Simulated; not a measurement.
# Mg2N4Be4, PBE: a self-consistent calculation at fixed positions

Program: an electronic-structure code (development build), plane waves with its own PAW datasets. The cell is a crystal's, with a point defect. It was generated, and needn't be a real material.

## Input

Lengths are in Å, energies in eV and positions fractional. Keys for the starting density, mixing and convergence are left out.

```yaml
crystal:
  lattice:
    - [4.621761, 2.67646, 0.022138]
    - [-1.455133, 2.528449, 0.03784]
    - [-0.013517, 0.067421, 5.104511]
  atoms:
    - { symbol: Mg, position: [0.00171, 0.980061, 0.003179] }
    - { symbol: Mg, position: [0.502547, 0.493337, 0.997727] }
    - { symbol: "N", position: [0.163403, 0.502405, 0.267468] }
    - { symbol: "N", position: [0.673248, 0.986146, 0.267612] }
    - { symbol: Be, position: [0.326204, 0.006055, 0.730988] }
    - { symbol: "N", position: [0.834379, 0.513533, 0.729061] }
    - { symbol: Be, position: [0.162769, 0.504025, 0.624373] }
    - { symbol: Be, position: [0.65782, 0.006117, 0.616541] }
    - { symbol: Be, position: [0.341959, 0.009354, 0.390248] }
    - { symbol: "N", position: [0.829825, 0.496078, 0.373583] }
kpoints:
  mp_grid: { grid: [4, 6, 4], shift: [0.5, 0.0, 0.0] }
magnetization:
  spin_polarized: false
scf:
  occupations: { method: fermi_dirac }
  lower_state_search: "off"
hamiltonian:
  pseudopotentials: { kind: paw }
  xc: pbe
basis:
  ecutwfc: 420
```

## Result

- Free energy: -5746.9021 eV per cell, -574.6902 eV per atom (its zero depends on the PAW datasets)
- Energy extrapolated to zero smearing: -5746.8519 eV per cell
- Valence electrons: 48
- k-points at the start of the run: 48
- Spin: not polarised

Electrons near each atom are the smooth valence density's integral over a sphere (radii in Å: Mg 1.40, N 1.02, Be 1.31). The spheres may overlap, only waves up to 11 Å⁻¹ are summed, and the values aren't ionic charges.

| Atom | Electrons |
|---|---|
| Mg 1 | 9.66 |
| Mg 2 | 9.67 |
| N 3 | 4.92 |
| N 4 | 4.93 |
| Be 5 | 3.11 |
| N 6 | 4.94 |
| Be 7 | 3.12 |
| Be 8 | 3.22 |
| Be 9 | 3.11 |
| N 10 | 4.64 |

Long-wave Fourier components of the smooth valence density, as the integral over the cell of the density times exp(-iG·r), in electrons:

| h k l | d, Å | Re | Im |
|---|---|---|---|
| 1 0 0 | 5.341 | 3.03 | 5.08 |
| 0 0 1 | 5.103 | 9.59 | -4.81 |
| 1 0 1 | 3.705 | -1.43 | -1.98 |
| 1 0 -1 | 3.674 | -0.58 | -1.85 |
| 0 1 0 | 2.917 | -5.12 | 1.05 |
| 2 0 0 | 2.670 | 6.42 | -0.49 |
| 1 1 0 | 2.562 | 6.26 | 1.03 |
| 0 1 1 | 2.561 | 1.82 | -0.33 |
| 1 -1 0 | 2.557 | 6.91 | -1.24 |
| 0 0 2 | 2.552 | 4.17 | 2.53 |
| 0 1 -1 | 2.505 | 1.74 | 1.45 |
| 2 0 1 | 2.374 | 9.19 | 0.56 |
| 2 0 -1 | 2.358 | 19.4 | -3.67 |
| 1 1 1 | 2.315 | 18.9 | 3.87 |

This state isn't known to be the ground state.
